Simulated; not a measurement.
# O2Cl2Ti2, PBE: a self-consistent calculation at fixed positions

Program: an electronic-structure code (development build), plane waves with its own PAW datasets. The cell matches entry 1534961 of the Crystallography Open Database, at 1.020 times its volume per atom.

## Input

Lengths are in Å, energies in eV and positions fractional. Keys for the starting density, mixing and convergence are left out.

```yaml
crystal:
  lattice:
    - [3.81113243, 0.0, 0.0]
    - [0.0, 3.38331117, 0.0]
    - [0.0, 0.0, 8.09840476]
  atoms:
    - { symbol: O, position: [0.75, 0.75, 0.9446], spin: 0.0 }
    - { symbol: O, position: [0.25, 0.25, 0.0554], spin: 0.0 }
    - { symbol: Cl, position: [0.25, 0.25, 0.66804], spin: 0.0 }
    - { symbol: Cl, position: [0.75, 0.75, 0.33196], spin: 0.0 }
    - { symbol: Ti, position: [0.25, 0.75, 0.88068], spin: 1.0 }
    - { symbol: Ti, position: [0.75, 0.25, 0.11932], spin: 1.0 }
kpoints:
  mp_grid: { grid: [5, 5, 3], shift: [0.5, 0.5, 0.0] }
magnetization:
  spin_polarized: true
scf:
  occupations: { method: gaussian, width: 0.0459 }
hamiltonian:
  pseudopotentials: { kind: paw }
  xc: pbe
basis:
  ecutwfc: 420
```

## Result

- Free energy: -8301.9645 eV per cell, -1383.6608 eV per atom (its zero depends on the PAW datasets)
- Energy extrapolated to zero smearing: -8301.9625 eV per cell
- Valence electrons: 50
- k-points at the start of the run: 18
- Spin: collinear
- Total spin moment of the cell: about 2.0 μB

Electrons near each atom are the smooth valence density's integral over a sphere (radii in Å: O 0.95, Cl 1.28, Ti 1.40). The spheres may overlap, only waves up to 11 Å⁻¹ are summed, and the values aren't ionic charges. The spin moments are the program's own, from other spheres that don't overlap.

| Atom | Electrons | Spin moment, μB |
|---|---|---|
| O 1 | 5.75 | 0.00 |
| O 2 | 5.75 | 0.00 |
| Cl 3 | 6.26 | 0.01 |
| Cl 4 | 6.26 | 0.01 |
| Ti 5 | 11.25 | 0.66 |
| Ti 6 | 11.25 | 0.66 |

Long-wave Fourier components of the smooth valence density, as its integral over the cell times exp(-iG·r), in electrons:

| h k l | d, Å | Re | Im |
|---|---|---|---|
| 0 0 1 | 8.098 | 20.6 | 0.00 |
| 0 0 2 | 4.049 | 4.19 | 0.00 |
| 1 0 1 | 3.448 | 14.8 | 0.00 |
| 1 0 -1 | 3.448 | -14.8 | 0.00 |
| 0 1 1 | 3.122 | -6.74 | 0.00 |
| 0 1 -1 | 3.122 | 6.74 | 0.00 |
| 1 0 2 | 2.775 | 2.89 | 0.00 |
| 1 0 -2 | 2.775 | -2.89 | 0.00 |
| 0 0 3 | 2.700 | 1.82 | 0.00 |
| 0 1 2 | 2.596 | -22.7 | 0.00 |
| 0 1 -2 | 2.596 | 22.7 | 0.00 |
| 1 1 0 | 2.530 | -0.59 | 0.00 |
| 1 -1 0 | 2.530 | 0.59 | 0.00 |
| 1 1 1 | 2.415 | 3.95 | 0.00 |

This state isn't known to be the ground state.
